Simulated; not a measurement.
# NaBiCs2Br6, r2SCAN: a self-consistent calculation at fixed positions

Program: an electronic-structure code (development build), plane waves with its own PAW datasets. The cell is a known structure type with other elements put in, then strained and with its atoms displaced. It was generated, and needn't be a real material.

## Input

Lengths are in Å, energies in eV and positions fractional. Keys for the starting density, mixing and convergence are left out.

```yaml
crystal:
  lattice:
    - [0.033922, 5.614562, 5.847545]
    - [5.524496, 0.153382, 5.728085]
    - [5.681114, 5.65172, -0.003236]
  atoms:
    - { symbol: Na, position: [0.996738, 0.976159, 0.008503] }
    - { symbol: Bi, position: [0.505688, 0.497746, 0.529657] }
    - { symbol: Cs, position: [0.270419, 0.230933, 0.259621] }
    - { symbol: Cs, position: [0.759001, 0.716422, 0.767238] }
    - { symbol: Br, position: [0.750497, 0.21357, 0.278535] }
    - { symbol: Br, position: [0.259568, 0.717192, 0.276255] }
    - { symbol: Br, position: [0.287478, 0.732625, 0.718757] }
    - { symbol: Br, position: [0.776054, 0.205311, 0.765929] }
    - { symbol: Br, position: [0.243966, 0.252326, 0.758202] }
    - { symbol: Br, position: [0.771872, 0.739162, 0.249297] }
kpoints:
  mp_grid: { grid: [3, 3, 3], shift: [0.5, 0.0, 0.0] }
magnetization:
  spin_polarized: false
scf:
  occupations: { method: cold, width: 0.0268 }
  lower_state_search: "off"
hamiltonian:
  pseudopotentials: { kind: paw }
  xc: r2scan
basis:
  ecutwfc: 500
```

## Result

- Free energy: -42043.1190 eV per cell, -4204.3119 eV per atom (its zero depends on the PAW datasets)
- Energy extrapolated to zero smearing: -42043.1190 eV per cell
- Valence electrons: 84
- k-points at the start of the run: 14
- Spin: not polarised

Electrons near each atom are the smooth valence density's integral over a sphere (radii in Å: Na 1.40, Bi 1.40, Cs 1.40, Br 1.40). The spheres may overlap, only waves up to 11 Å⁻¹ are summed, and the values aren't ionic charges.

| Atom | Electrons |
|---|---|
| Na 1 | 8.35 |
| Bi 2 | 12.72 |
| Cs 3 | 6.67 |
| Cs 4 | 6.67 |
| Br 5 | 6.12 |
| Br 6 | 6.12 |
| Br 7 | 6.28 |
| Br 8 | 6.14 |
| Br 9 | 6.09 |
| Br 10 | 6.11 |

Long-wave Fourier components of the smooth valence density, as its integral over the cell times exp(-iG·r), in electrons:

| h k l | d, Å | Re | Im |
|---|---|---|---|
| 0 0 1 | 6.591 | -6.18 | 1.68 |
| 1 1 1 | 6.587 | -3.57 | 3.28 |
| 1 0 0 | 6.526 | -4.58 | 0.90 |
| 0 1 0 | 6.348 | -4.37 | 0.93 |
| 1 1 0 | 5.787 | 18.1 | 2.48 |
| 0 1 1 | 5.582 | 18.4 | -2.96 |
| 1 0 1 | 5.553 | 18.4 | -0.02 |
| 1 0 -1 | 4.063 | 18.3 | 3.46 |
| 2 1 1 | 4.050 | 17.5 | -1.04 |
| 1 1 2 | 4.007 | 17.3 | -4.25 |
| 1 2 1 | 3.974 | 17.1 | 1.70 |
| 0 1 -1 | 3.965 | 17.3 | 3.45 |
| 1 -1 0 | 3.871 | 17.9 | 0.99 |
| 2 1 0 | 3.495 | -3.83 | 2.14 |

This state isn't known to be the ground state.
